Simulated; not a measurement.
# PdCoO2, PBE: a self-consistent calculation at fixed positions

Program: an electronic-structure code (development build), plane waves with its own PAW datasets. The cell is strained, with displaced atoms. It was generated, and needn't be a real material.

## Input

Lengths are in Å, energies in eV and positions fractional. Keys for the starting density, mixing and convergence are left out.

```yaml
crystal:
  lattice:
    - [1.400676, 2.422366, -0.001037]
    - [-1.403272, 2.423865, -4.8e-05]
    - [-0.001207, -1.616722, 5.856125]
  atoms:
    - { symbol: Pd, position: [0.98653, 0.987496, 0.988448] }
    - { symbol: Co, position: [0.476959, 0.500291, 0.487136] }
    - { symbol: O, position: [0.10583, 0.107604, 0.324548] }
    - { symbol: O, position: [0.843456, 0.906823, 0.646092] }
kpoints:
  mp_grid: { grid: [7, 7, 3], shift: [0.5, 0.0, 0.0] }
magnetization:
  spin_polarized: false
scf:
  occupations: { method: fermi_dirac, width: 0.1278 }
  lower_state_search: "off"
hamiltonian:
  pseudopotentials: { kind: paw }
  xc: pbe
basis:
  ecutwfc: 420
```

## Result

- Free energy: -13232.1708 eV per cell, -3308.0427 eV per atom (its zero depends on the PAW datasets)
- Energy extrapolated to zero smearing: -13232.1460 eV per cell
- Valence electrons: 47
- k-points at the start of the run: 74
- Spin: not polarised

Electrons near each atom are the smooth valence density's integral over a sphere (radii in Å: Pd 1.40, Co 1.39, O 0.95). The spheres may overlap, only waves up to 11 Å⁻¹ are summed, and the values aren't ionic charges.

| Atom | Electrons |
|---|---|
| Pd 1 | 17.50 |
| Co 2 | 18.40 |
| O 3 | 5.78 |
| O 4 | 5.78 |

Long-wave Fourier components of the smooth valence density, as its integral over the cell times exp(-iG·r), in electrons:

| h k l | d, Å | Re | Im |
|---|---|---|---|
| 0 0 1 | 5.856 | -5.42 | -0.64 |
| 0 0 2 | 2.928 | 19.8 | 2.96 |
| 0 1 0 | 2.405 | 4.27 | 0.48 |
| 1 0 0 | 2.403 | 3.35 | 0.00 |
| 1 1 -1 | 2.401 | 4.07 | 0.29 |
| 0 1 -1 | 2.340 | 20.3 | -0.91 |
| 1 0 -1 | 2.339 | 21.7 | 0.93 |
| 1 1 0 | 2.336 | 20.4 | 3.10 |
| 0 1 1 | 2.125 | 12.0 | 1.73 |
| 1 0 1 | 2.123 | 11.6 | 1.92 |
| 1 1 -2 | 2.122 | 12.0 | 0.39 |
| 0 1 -2 | 1.997 | -7.17 | 2.26 |
| 1 0 -2 | 1.997 | -7.90 | -0.14 |
| 1 1 1 | 1.994 | -7.39 | -1.50 |

This state isn't known to be the ground state.
